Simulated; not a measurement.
# SmBa7O8, PBE: a self-consistent calculation at fixed positions

Program: an electronic-structure code (development build), plane waves with its own PAW datasets. The cell is a crystal's, with a point defect. It was generated, and needn't be a real material.

## Input

Lengths are in Å, energies in eV and positions fractional. Keys for the starting density, mixing and convergence are left out.

```yaml
crystal:
  lattice:
    - [0.0, 5.51207658, 5.51207658]
    - [5.51207658, 0.0, 5.51207658]
    - [5.51207658, 5.51207658, 0.0]
  atoms:
    - { symbol: Sm, position: [0.0, 0.0, 0.0], spin: 5.0 }
    - { symbol: Ba, position: [0.0, 0.0, 0.5] }
    - { symbol: Ba, position: [0.0, 0.5, 0.0] }
    - { symbol: Ba, position: [0.0, 0.5, 0.5] }
    - { symbol: Ba, position: [0.5, 0.0, 0.0] }
    - { symbol: Ba, position: [0.5, 0.0, 0.5] }
    - { symbol: Ba, position: [0.5, 0.5, 0.0] }
    - { symbol: Ba, position: [0.5, 0.5, 0.5] }
    - { symbol: O, position: [0.25, 0.25, 0.25] }
    - { symbol: O, position: [0.256619754, 0.256619754, 0.743380246] }
    - { symbol: O, position: [0.256619754, 0.743380246, 0.256619754] }
    - { symbol: O, position: [0.256619754, 0.743380246, 0.743380246] }
    - { symbol: O, position: [0.743380246, 0.256619754, 0.256619754] }
    - { symbol: O, position: [0.743380246, 0.256619754, 0.743380246] }
    - { symbol: O, position: [0.743380246, 0.743380246, 0.256619754] }
    - { symbol: O, position: [0.75, 0.75, 0.75] }
kpoints:
  mp_grid: { grid: [3, 3, 3], shift: [0.0, 0.0, 0.0] }
magnetization:
  spin_polarized: true
scf:
  occupations: { method: fermi_dirac, width: 0.0553 }
hamiltonian:
  pseudopotentials: { kind: paw }
  xc: pbe
basis:
  ecutwfc: 420
total_charge: 1
```

## Result

- Free energy: -54460.4562 eV per cell, -3403.7785 eV per atom (its zero depends on the PAW datasets)
- Energy extrapolated to zero smearing: -54460.4070 eV per cell
- Valence electrons: 133
- k-points at the start of the run: 14 (the crystal's symmetry wasn't imposed)
- Spin: collinear
- Total spin moment of the cell: about 5.3 μB

Electrons near each atom are the smooth valence density's integral over a sphere (radii in Å: Sm 1.40, Ba 1.40, O 0.95). The spheres may overlap, only waves up to 11 Å⁻¹ are summed, and the values aren't ionic charges. The spin moments are the program's own, from other spheres that don't overlap.

| Atom | Electrons | Spin moment, μB |
|---|---|---|
| Sm 1 | 13.49 | 5.40 |
| Ba 2 | 7.41 | 0.00 |
| Ba 3 | 7.41 | 0.00 |
| Ba 4 | 7.41 | 0.00 |
| Ba 5 | 7.41 | 0.00 |
| Ba 6 | 7.41 | 0.00 |
| Ba 7 | 7.41 | 0.00 |
| Ba 8 | 7.44 | -0.01 |
| O 9 | 5.56 | -0.01 |
| O 10 | 5.56 | -0.05 |
| O 11 | 5.56 | -0.05 |
| O 12 | 5.56 | -0.04 |
| O 13 | 5.56 | -0.04 |
| O 14 | 5.56 | -0.05 |
| O 15 | 5.56 | -0.05 |
| O 16 | 5.56 | -0.01 |

Long-wave Fourier components of the smooth valence density, as its integral over the cell times exp(-iG·r), in electrons:

| h k l | d, Å | Re | Im |
|---|---|---|---|
| 0 0 1 | 6.365 | 4.33 | 0.00 |
| 0 1 0 | 6.365 | 4.33 | 0.00 |
| 1 0 0 | 6.365 | 4.33 | 0.00 |
| 1 1 1 | 6.365 | 4.33 | 0.00 |
| 0 1 1 | 5.512 | 5.76 | 0.00 |
| 1 0 1 | 5.512 | 5.77 | 0.00 |
| 1 1 0 | 5.512 | 5.77 | 0.00 |
| 0 1 -1 | 3.898 | 5.63 | 0.00 |
| 1 0 -1 | 3.898 | 5.62 | 0.00 |
| 1 1 2 | 3.898 | 5.62 | 0.00 |
| 1 -1 0 | 3.898 | 5.62 | 0.00 |
| 1 2 1 | 3.898 | 5.62 | 0.00 |
| 2 1 1 | 3.898 | 5.63 | 0.00 |
| 0 1 2 | 3.324 | 5.77 | 0.00 |

This state isn't known to be the ground state. An open f shell has many self-consistent states, and a run often ends in a higher one.
